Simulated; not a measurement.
# Tl, PBE: a self-consistent calculation at fixed positions

Program: an electronic-structure code (development build), plane waves with its own PAW datasets. The system is an isolated atom, molecule or cluster in a periodic box.

## Input

Lengths are in Å, energies in eV and positions fractional. Keys for the starting density, mixing and convergence are left out.

```yaml
crystal:
  lattice:
    - [7.05758, 0.0, 0.0]
    - [0.0, 8.19027, 0.0]
    - [0.0, 0.0, 7.963385]
  atoms:
    - { symbol: Tl, position: [0.903288, 0.000883, 0.352855] }
kpoints:
  mp_grid: { grid: [1, 1, 1], shift: [0.0, 0.0, 0.0] }
magnetization:
  spin_polarized: false
scf:
  occupations: { method: fermi_dirac }
  lower_state_search: "off"
hamiltonian:
  pseudopotentials: { kind: paw }
  xc: pbe
basis:
  ecutwfc: 420
```

## Result

- Free energy: -11442.1176 eV per cell, -11442.1176 eV per atom (its zero depends on the PAW datasets)
- Energy extrapolated to zero smearing: -11441.9872 eV per cell
- Valence electrons: 13
- k-points at the start of the run: 1
- Spin: not polarised

Electrons near each atom are the smooth valence density's integral over a sphere (radii in Å: Tl 1.40). The spheres may overlap, only waves up to 11 Å⁻¹ are summed, and the values aren't ionic charges.

| Atom | Electrons |
|---|---|
| Tl 1 | 11.14 |

Long-wave Fourier components of the smooth valence density, as its integral over the cell times exp(-iG·r), in electrons:

| h k l | d, Å | Re | Im |
|---|---|---|---|
| 0 1 0 | 8.190 | 11.7 | -0.06 |
| 0 0 1 | 7.963 | -7.00 | -9.28 |
| 1 0 0 | 7.058 | 9.35 | 6.50 |
| 0 1 1 | 5.710 | -6.40 | -8.39 |
| 0 1 -1 | 5.710 | -6.31 | 8.46 |
| 1 1 0 | 5.346 | 8.53 | 5.86 |
| 1 -1 0 | 5.346 | 8.46 | 5.96 |
| 1 0 1 | 5.282 | -0.40 | -10.3 |
| 1 0 -1 | 5.282 | -9.80 | 3.21 |
| 1 1 1 | 4.439 | -0.42 | -9.43 |
| 1 1 -1 | 4.439 | -8.95 | 2.99 |
| 1 -1 1 | 4.439 | -0.31 | -9.43 |
| 1 -1 -1 | 4.439 | -8.99 | 2.89 |
| 0 2 0 | 4.095 | 8.89 | -0.10 |

This state isn't known to be the ground state.
